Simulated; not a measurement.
# Ho2O2Cl2, PBE +U with spin-orbit coupling: a self-consistent calculation at fixed positions

Program: an electronic-structure code (development build), plane waves with its own PAW datasets. The cell matches entry 9009168 of the Crystallography Open Database, at 0.990 times its volume per atom.

## Input

Lengths are in Å, energies in eV and positions fractional. Keys for the starting density, mixing and convergence are left out.

```yaml
crystal:
  lattice:
    - [3.87984271, 0.0, 0.0]
    - [0.0, 3.87984271, 0.0]
    - [0.0, 0.0, 6.57968702]
  atoms:
    - { symbol: Ho, position: [0.0, 0.5, 0.17], spin: 4, spin_axis: [0.10127, 0.9709, -0.217] }
    - { symbol: Ho, position: [0.5, 0.0, 0.83], spin: 4, spin_axis: [-0.89347, -0.35959, 0.26908] }
    - { symbol: O, position: [0.0, 0.0, 0.0] }
    - { symbol: O, position: [0.5, 0.5, 0.0] }
    - { symbol: Cl, position: [0.0, 0.5, 0.63] }
    - { symbol: Cl, position: [0.5, 0.0, 0.37] }
kpoints:
  mp_grid: { grid: [5, 5, 3], shift: [0.5, 0.5, 0.0] }
magnetization:
  noncollinear: true
  spin_orbit: true
scf:
  occupations: { method: fermi_dirac }
hamiltonian:
  pseudopotentials: { kind: paw_fr }
  xc: pbe
  hubbard:
    projectors: all-electron-ortho-atomic
    sites: [{ species: Ho, l: f, u_eff: 2.67 }]
basis:
  ecutwfc: 420
```

## Result

- Free energy: -25970.7228 eV per cell, -4328.4538 eV per atom (its zero depends on the PAW datasets)
- Energy extrapolated to zero smearing: -25970.7228 eV per cell
- Valence electrons: 68
- k-points at the start of the run: 75
- Spin: spinor wavefunctions
- Total spin moment of the cell: about (-0.2, 0.2, -0.1) μB

Electrons near each atom are the smooth valence density's integral over a sphere (radii in Å: Ho 1.40, O 0.95, Cl 1.28). The spheres may overlap, only waves up to 11 Å⁻¹ are summed, and the values aren't ionic charges. The spin moments are the program's own, under a smooth weight round each atom that overlaps its neighbours', so an atom can show some of a neighbour's spin and they needn't add up to the total.

| Atom | Electrons | Spin moment (x, y, z), μB |
|---|---|---|
| Ho 1 | 18.88 | 2.49, 2.62, -0.09 |
| Ho 2 | 18.88 | -2.69, -2.41, 0.00 |
| O 3 | 5.77 | 0.00, 0.00, 0.00 |
| O 4 | 5.77 | -0.01, 0.01, 0.00 |
| Cl 5 | 6.27 | 0.00, 0.00, 0.00 |
| Cl 6 | 6.27 | 0.00, 0.00, 0.00 |

Eigenvalues of the Hubbard occupation matrices (spin and orbital together):

- Ho 1 4f: 0.01 0.02 0.02 0.03 1.00 1.00 1.00 1.00 1.00 1.00 1.00 1.00 1.00 1.00
- Ho 2 4f: 0.01 0.01 0.02 0.03 1.00 1.00 1.00 1.00 1.00 1.00 1.00 1.00 1.00 1.00

Long-wave Fourier components of the smooth valence density, as its integral over the cell times exp(-iG·r), in electrons:

| h k l | d, Å | Re | Im |
|---|---|---|---|
| 0 0 1 | 6.580 | 21.1 | 0.00 |
| 0 1 1 | 3.342 | 0.00 | 19.2 |
| 0 1 -1 | 3.342 | 0.00 | -19.2 |
| 1 0 1 | 3.342 | 0.00 | -19.2 |
| 1 0 -1 | 3.342 | 0.00 | 19.2 |
| 0 0 2 | 3.290 | -6.05 | 0.00 |
| 1 1 0 | 2.744 | -22.7 | 0.00 |
| 1 -1 0 | 2.744 | -22.7 | 0.00 |
| 1 1 1 | 2.532 | 0.32 | 0.00 |
| 1 1 -1 | 2.532 | 0.32 | 0.00 |
| 1 -1 1 | 2.532 | 0.32 | 0.00 |
| 1 -1 -1 | 2.532 | 0.32 | 0.00 |
| 0 1 2 | 2.509 | 0.00 | 25.0 |
| 0 1 -2 | 2.509 | 0.00 | -25.0 |

This state isn't known to be the ground state. An open f shell has many self-consistent states, and a run often ends in a higher one.
